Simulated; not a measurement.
# AuPt6Sm3, r2SCAN: a self-consistent calculation at fixed positions

Program: an electronic-structure code (development build), plane waves with its own PAW datasets. The cell is disordered. It was generated, and needn't be a real material.

## Input

Lengths are in Å, energies in eV and positions fractional. Keys for the starting density, mixing and convergence are left out.

```yaml
crystal:
  lattice:
    - [6.024421, -0.682197, -0.837041]
    - [0.112519, 5.478743, -0.572243]
    - [-0.759248, 0.046101, 6.071588]
  atoms:
    - { symbol: Au, position: [0.388543, 0.704418, 0.618232] }
    - { symbol: Pt, position: [0.161962, 0.465223, 0.82537] }
    - { symbol: Pt, position: [0.353498, 0.260539, 0.259714] }
    - { symbol: Pt, position: [0.311697, 0.138787, 0.62454] }
    - { symbol: Pt, position: [0.066567, 0.621935, 0.268637] }
    - { symbol: Sm, position: [0.589442, 0.639447, 0.122968] }
    - { symbol: Sm, position: [0.78271, 0.110626, 0.737548] }
    - { symbol: Sm, position: [0.907221, 0.129877, 0.271981] }
    - { symbol: Pt, position: [0.810515, 0.610169, 0.600224] }
    - { symbol: Pt, position: [0.184193, 0.895118, 0.986968] }
kpoints:
  mp_grid: { grid: [3, 4, 3], shift: [0.5, 0.5, 0.0] }
magnetization:
  spin_polarized: false
scf:
  occupations: { method: fermi_dirac }
  lower_state_search: standard
hamiltonian:
  pseudopotentials: { kind: paw }
  xc: r2scan
basis:
  ecutwfc: 500
```

## Result

- Free energy: -113146.3884 eV per cell, -11314.6388 eV per atom (its zero depends on the PAW datasets)
- Energy extrapolated to zero smearing: -113146.1118 eV per cell
- Valence electrons: 175
- k-points at the start of the run: 18
- Spin: not polarised

Electrons near each atom are the smooth valence density's integral over a sphere (radii in Å: Au 1.40, Pt 1.40, Sm 1.40). The spheres may overlap, only waves up to 11 Å⁻¹ are summed, and the values aren't ionic charges.

| Atom | Electrons |
|---|---|
| Au 1 | 18.23 |
| Pt 2 | 17.47 |
| Pt 3 | 17.23 |
| Pt 4 | 17.32 |
| Pt 5 | 17.19 |
| Sm 6 | 13.88 |
| Sm 7 | 13.89 |
| Sm 8 | 13.93 |
| Pt 9 | 17.13 |
| Pt 10 | 17.28 |

Long-wave Fourier components of the smooth valence density, as its integral over the cell times exp(-iG·r), in electrons:

| h k l | d, Å | Re | Im |
|---|---|---|---|
| 1 0 0 | 5.879 | 9.14 | -30.0 |
| 0 0 1 | 5.866 | -9.48 | 6.36 |
| 0 1 0 | 5.452 | -11.1 | 7.40 |
| 1 0 -1 | 4.854 | 5.58 | -2.68 |
| 0 1 -1 | 4.262 | 8.86 | 1.71 |
| 1 -1 0 | 4.227 | 2.89 | -0.22 |
| 1 1 0 | 3.802 | -4.91 | -0.62 |
| 0 1 1 | 3.770 | -0.04 | 7.01 |
| 1 0 1 | 3.687 | 9.05 | -13.5 |
| 1 1 -1 | 3.651 | 8.41 | 4.89 |
| 1 -1 -1 | 3.601 | 10.7 | 16.0 |
| 1 -1 1 | 3.280 | -10.9 | -9.42 |
| 2 0 -1 | 2.966 | 9.77 | -6.80 |
| 1 0 -2 | 2.961 | -18.3 | -26.9 |

This state isn't known to be the ground state.
